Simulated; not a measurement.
# H4PdNa2, a composed functional: a self-consistent calculation at fixed positions

Program: an electronic-structure code (development build), plane waves with its own PAW datasets. The cell is a known structure type with other elements put in, then strained and with its atoms displaced. It was generated, and needn't be a real material.

## Input

Lengths are in Å, energies in eV and positions fractional. Keys for the starting density, mixing and convergence are left out.

```yaml
crystal:
  lattice:
    - [-2.737533, 2.576182, 3.445072]
    - [2.773205, -2.650573, 3.53037]
    - [2.64839, 2.561429, -3.502725]
  atoms:
    - { symbol: H, position: [0.205167, 0.232871, 0.441881] }
    - { symbol: H, position: [0.231354, 0.792731, 0.012253] }
    - { symbol: H, position: [0.786965, 0.794525, 0.575274] }
    - { symbol: H, position: [0.767061, 0.219677, 0.000335] }
    - { symbol: Pd, position: [0.005087, 0.00774, 0.029388] }
    - { symbol: Na, position: [0.757415, 0.250381, 0.485011] }
    - { symbol: Na, position: [0.253095, 0.752, 0.483672] }
kpoints:
  mp_grid: { grid: [5, 4, 5], shift: [0.0, 0.0, 0.5] }
magnetization:
  spin_polarized: false
scf:
  occupations: { method: fermi_dirac }
  lower_state_search: "off"
hamiltonian:
  pseudopotentials: { kind: paw }
  xc:
    exchange: { pbe: { weight: 1.0, kappa: 0.61, mu: 0.2335 } }
    correlation: lda
basis:
  ecutwfc: 420
```

## Result

- Free energy: -10094.0498 eV per cell, -1442.0071 eV per atom (its zero depends on the PAW datasets)
- Energy extrapolated to zero smearing: -10094.0498 eV per cell
- Valence electrons: 40
- k-points at the start of the run: 51
- Spin: not polarised

Electrons near each atom are the smooth valence density's integral over a sphere (radii in Å: H 0.66, Pd 1.40, Na 1.40). The spheres may overlap, only waves up to 11 Å⁻¹ are summed, and the values aren't ionic charges.

| Atom | Electrons |
|---|---|
| H 1 | 0.77 |
| H 2 | 0.69 |
| H 3 | 0.70 |
| H 4 | 0.68 |
| Pd 5 | 17.73 |
| Na 6 | 8.23 |
| Na 7 | 8.23 |

Long-wave Fourier components of the smooth valence density, as its integral over the cell times exp(-iG·r), in electrons:

| h k l | d, Å | Re | Im |
|---|---|---|---|
| 0 1 0 | 4.299 | 15.3 | -0.74 |
| 1 0 -1 | 4.259 | 14.6 | 2.24 |
| 0 1 -1 | 4.178 | 14.7 | 1.94 |
| 1 0 0 | 4.093 | 14.9 | -0.45 |
| 1 -1 0 | 3.791 | -0.81 | 0.70 |
| 0 0 1 | 3.666 | -1.05 | -3.88 |
| 1 1 -1 | 3.487 | 2.25 | 3.31 |
| 1 -1 -1 | 2.709 | 20.6 | 0.23 |
| 0 2 -1 | 2.596 | 22.7 | -0.63 |
| 1 -1 1 | 2.567 | 20.0 | -0.84 |
| 2 0 -1 | 2.538 | 22.1 | -0.77 |
| 1 1 -2 | 2.538 | 21.6 | -0.07 |
| 1 1 0 | 2.515 | 22.2 | -1.29 |
| 1 -2 0 | 2.308 | 8.14 | 0.58 |

This state isn't known to be the ground state.
